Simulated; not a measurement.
# La4O3, PBE: a self-consistent calculation at fixed positions

Program: an electronic-structure code (development build), plane waves with its own PAW datasets. The system is an isolated atom, molecule or cluster in a periodic box.

## Input

Lengths are in Å, energies in eV and positions fractional. Keys for the starting density, mixing and convergence are left out.

```yaml
crystal:
  lattice:
    - [16.96016, 0.0, 0.0]
    - [0.0, 16.96016, 0.0]
    - [0.0, 0.0, 16.96016]
  atoms:
    - { symbol: La, position: [0.5, 0.5, 0.5] }
    - { symbol: O, position: [0.570222316, 0.377076635, 0.477987753] }
    - { symbol: O, position: [0.570222316, 0.622923365, 0.477987753] }
    - { symbol: O, position: [0.608409917, 0.5, 0.593568284] }
    - { symbol: La, position: [0.613585304, 0.377076635, 0.344953263] }
    - { symbol: La, position: [0.565046929, 0.5, 0.726602774] }
    - { symbol: La, position: [0.613585304, 0.622923365, 0.344953263] }
kpoints:
  mp_grid: { grid: [1, 1, 1], shift: [0.0, 0.0, 0.0] }
magnetization:
  spin_polarized: false
scf:
  occupations: { method: fermi_dirac }
  lower_state_search: "off"
hamiltonian:
  pseudopotentials: { kind: paw }
  xc: pbe
basis:
  ecutwfc: 420
```

## Result

- Free energy: -26698.7015 eV per cell, -3814.1002 eV per atom (its zero depends on the PAW datasets)
- Energy extrapolated to zero smearing: -26698.4224 eV per cell
- Valence electrons: 62
- k-points at the start of the run: 1
- Spin: not polarised

Electrons near each atom are the smooth valence density's integral over a sphere (radii in Å: La 1.40, O 0.95). The spheres may overlap, only waves up to 11 Å⁻¹ are summed, and the values aren't ionic charges.

| Atom | Electrons |
|---|---|
| La 1 | 8.17 |
| O 2 | 5.48 |
| O 3 | 5.48 |
| O 4 | 5.47 |
| La 5 | 8.16 |
| La 6 | 8.09 |
| La 7 | 8.16 |

Long-wave Fourier components of the smooth valence density, as its integral over the cell times exp(-iG·r), in electrons:

| h k l | d, Å | Re | Im |
|---|---|---|---|
| 0 0 1 | 16.960 | -41.0 | -5.02 |
| 0 1 0 | 16.960 | -50.8 | 0.00 |
| 1 0 0 | 16.960 | -51.6 | 27.0 |
| 0 1 1 | 11.993 | 33.3 | -0.19 |
| 0 1 -1 | 11.993 | 33.3 | 0.19 |
| 1 0 1 | 11.993 | 40.3 | -14.2 |
| 1 0 -1 | 11.993 | 29.5 | -18.8 |
| 1 1 0 | 11.993 | 42.7 | -21.1 |
| 1 -1 0 | 11.993 | 42.7 | -21.1 |
| 1 1 1 | 9.792 | -30.7 | 14.2 |
| 1 1 -1 | 9.792 | -26.4 | 11.1 |
| 1 -1 1 | 9.792 | -30.7 | 14.2 |
| 1 -1 -1 | 9.792 | -26.4 | 11.1 |
| 0 0 2 | 8.480 | 7.62 | 12.1 |

This state isn't known to be the ground state.
